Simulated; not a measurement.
# Se2Cd4Cl4O6, a composed functional: a self-consistent calculation at fixed positions

Program: an electronic-structure code (development build), plane waves with its own PAW datasets. The cell is a known structure type with other elements put in, at an estimated volume. It was generated, and needn't be a real material.

## Input

Lengths are in Å, energies in eV and positions fractional. Keys for the starting density, mixing and convergence are left out.

```yaml
crystal:
  lattice:
    - [6.367768, 0.0, 0.0]
    - [0.829067, 6.43623, 0.0]
    - [2.893531, 2.612655, 6.90328]
  atoms:
    - { symbol: Se, position: [0.22714, 0.23982, 0.75794] }
    - { symbol: Se, position: [0.77286, 0.76018, 0.24206] }
    - { symbol: Cd, position: [0.71739, 0.55894, 0.73304] }
    - { symbol: Cd, position: [0.28261, 0.44106, 0.26696] }
    - { symbol: Cd, position: [0.27495, 0.82169, 0.53835] }
    - { symbol: Cd, position: [0.72505, 0.17831, 0.46165] }
    - { symbol: Cl, position: [0.14839, 0.07679, 0.24609] }
    - { symbol: Cl, position: [0.85161, 0.92321, 0.75391] }
    - { symbol: Cl, position: [0.69513, 0.30414, 0.08531] }
    - { symbol: Cl, position: [0.30487, 0.69586, 0.91469] }
    - { symbol: O, position: [0.5112, 0.3359, 0.7027] }
    - { symbol: O, position: [0.4888, 0.6641, 0.2973] }
    - { symbol: O, position: [0.3342, 0.1641, 0.5339] }
    - { symbol: O, position: [0.6658, 0.8359, 0.4661] }
    - { symbol: O, position: [0.0931, 0.5028, 0.6465] }
    - { symbol: O, position: [0.9069, 0.4972, 0.3535] }
kpoints:
  mp_grid: { grid: [3, 3, 3], shift: [0.0, 0.0, 0.5] }
magnetization:
  spin_polarized: false
scf:
  occupations: { method: fermi_dirac }
  lower_state_search: "off"
hamiltonian:
  pseudopotentials: { kind: paw }
  xc: { exchange: slater, correlation: none }
basis:
  ecutwfc: 420
```

## Result

- Free energy: -49842.2702 eV per cell, -3115.1419 eV per atom (its zero depends on the PAW datasets)
- Energy extrapolated to zero smearing: -49842.2702 eV per cell
- Valence electrons: 176
- k-points at the start of the run: 14
- Spin: not polarised

Electrons near each atom are the smooth valence density's integral over a sphere (radii in Å: Se 1.40, Cd 1.40, Cl 1.28, O 0.95). The spheres may overlap, only waves up to 11 Å⁻¹ are summed, and the values aren't ionic charges.

| Atom | Electrons |
|---|---|
| Se 1 | 15.44 |
| Se 2 | 15.44 |
| Cd 3 | 18.66 |
| Cd 4 | 18.66 |
| Cd 5 | 18.66 |
| Cd 6 | 18.66 |
| Cl 7 | 6.14 |
| Cl 8 | 6.14 |
| Cl 9 | 6.14 |
| Cl 10 | 6.14 |
| O 11 | 5.57 |
| O 12 | 5.57 |
| O 13 | 5.57 |
| O 14 | 5.57 |
| O 15 | 5.56 |
| O 16 | 5.56 |

Long-wave Fourier components of the smooth valence density, as its integral over the cell times exp(-iG·r), in electrons:

| h k l | d, Å | Re | Im |
|---|---|---|---|
| 0 0 1 | 6.903 | -48.2 | 0.00 |
| 0 1 0 | 6.019 | -20.5 | 0.00 |
| 1 0 0 | 5.928 | -13.2 | 0.00 |
| 0 1 1 | 5.630 | -4.04 | 0.00 |
| 1 0 1 | 5.540 | 10.0 | 0.00 |
| 1 1 1 | 4.784 | 14.7 | 0.00 |
| 1 -1 0 | 4.245 | 14.0 | 0.00 |
| 1 1 0 | 4.203 | -5.08 | 0.00 |
| 0 1 -1 | 3.904 | -17.3 | 0.00 |
| 1 0 -1 | 3.884 | 1.96 | 0.00 |
| 1 1 2 | 3.707 | 37.0 | 0.00 |
| 1 -1 -1 | 3.620 | -3.90 | 0.00 |
| 1 -1 1 | 3.612 | 45.0 | 0.00 |
| 0 1 2 | 3.593 | 41.1 | 0.00 |

This state isn't known to be the ground state.
